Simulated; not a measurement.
# O4Si4H2Li2, PBE: a self-consistent calculation at fixed positions

Program: an electronic-structure code (development build), plane waves with its own PAW datasets. The cell is a known structure type with other elements put in, then strained and with its atoms displaced. It was generated, and needn't be a real material.

## Input

Lengths are in Å, energies in eV and positions fractional. Keys for the starting density, mixing and convergence are left out.

```yaml
crystal:
  lattice:
    - [3.727046, -0.042374, 7.5e-05]
    - [1.01869, 5.109301, -0.064329]
    - [0.471114, 1.651314, 7.648102]
  atoms:
    - { symbol: O, position: [0.903509, 0.820174, 0.722866] }
    - { symbol: O, position: [0.105575, 0.177736, 0.281482] }
    - { symbol: O, position: [0.591424, 0.270851, 0.638851] }
    - { symbol: O, position: [0.403771, 0.718419, 0.35685] }
    - { symbol: Si, position: [0.810688, 0.063512, 0.745763] }
    - { symbol: Si, position: [0.210692, 0.935016, 0.23705] }
    - { symbol: Si, position: [0.892548, 0.111179, 0.937051] }
    - { symbol: Si, position: [0.094013, 0.88779, 0.05857] }
    - { symbol: H, position: [0.852301, 0.328389, 0.944251] }
    - { symbol: H, position: [0.156239, 0.655359, 0.046798] }
    - { symbol: Li, position: [0.428368, 0.682638, 0.626353] }
    - { symbol: Li, position: [0.529535, 0.33608, 0.375409] }
kpoints:
  mp_grid: { grid: [5, 4, 3], shift: [0.0, 0.5, 0.5] }
magnetization:
  spin_polarized: false
scf:
  occupations: { method: fermi_dirac }
  lower_state_search: "off"
hamiltonian:
  pseudopotentials: { kind: paw }
  xc: pbe
basis:
  ecutwfc: 420
```

## Result

- Free energy: -5219.8047 eV per cell, -434.9837 eV per atom (its zero depends on the PAW datasets)
- Energy extrapolated to zero smearing: -5219.8040 eV per cell
- Valence electrons: 48
- k-points at the start of the run: 30
- Spin: not polarised

Electrons near each atom are the smooth valence density's integral over a sphere (radii in Å: O 0.95, Si 1.40, H 0.66, Li 1.40). The spheres may overlap, only waves up to 11 Å⁻¹ are summed, and the values aren't ionic charges.

| Atom | Electrons |
|---|---|
| O 1 | 6.09 |
| O 2 | 6.00 |
| O 3 | 5.98 |
| O 4 | 5.96 |
| Si 5 | 9.36 |
| Si 6 | 8.79 |
| Si 7 | 5.77 |
| Si 8 | 5.76 |
| H 9 | 0.97 |
| H 10 | 0.90 |
| Li 11 | 2.84 |
| Li 12 | 3.05 |

Long-wave Fourier components of the smooth valence density, as its integral over the cell times exp(-iG·r), in electrons:

| h k l | d, Å | Re | Im |
|---|---|---|---|
| 0 0 1 | 7.668 | -5.12 | 0.06 |
| 0 1 0 | 5.018 | 8.35 | 0.08 |
| 0 1 1 | 4.645 | 3.89 | 0.77 |
| 0 1 -1 | 3.861 | 5.02 | -0.19 |
| 0 0 2 | 3.834 | -11.1 | 0.03 |
| 1 0 0 | 3.663 | 1.06 | -0.84 |
| 0 1 2 | 3.390 | -5.46 | -0.94 |
| 1 0 1 | 3.332 | -3.18 | 0.88 |
| 1 0 -1 | 3.279 | 22.2 | -0.14 |
| 1 1 0 | 3.244 | 13.0 | 0.60 |
| 1 1 1 | 3.159 | -16.4 | -0.13 |
| 1 1 -1 | 2.841 | 10.3 | -0.50 |
| 0 1 -2 | 2.790 | -3.49 | 0.15 |
| 1 -1 0 | 2.737 | 3.73 | 0.01 |

This state isn't known to be the ground state.
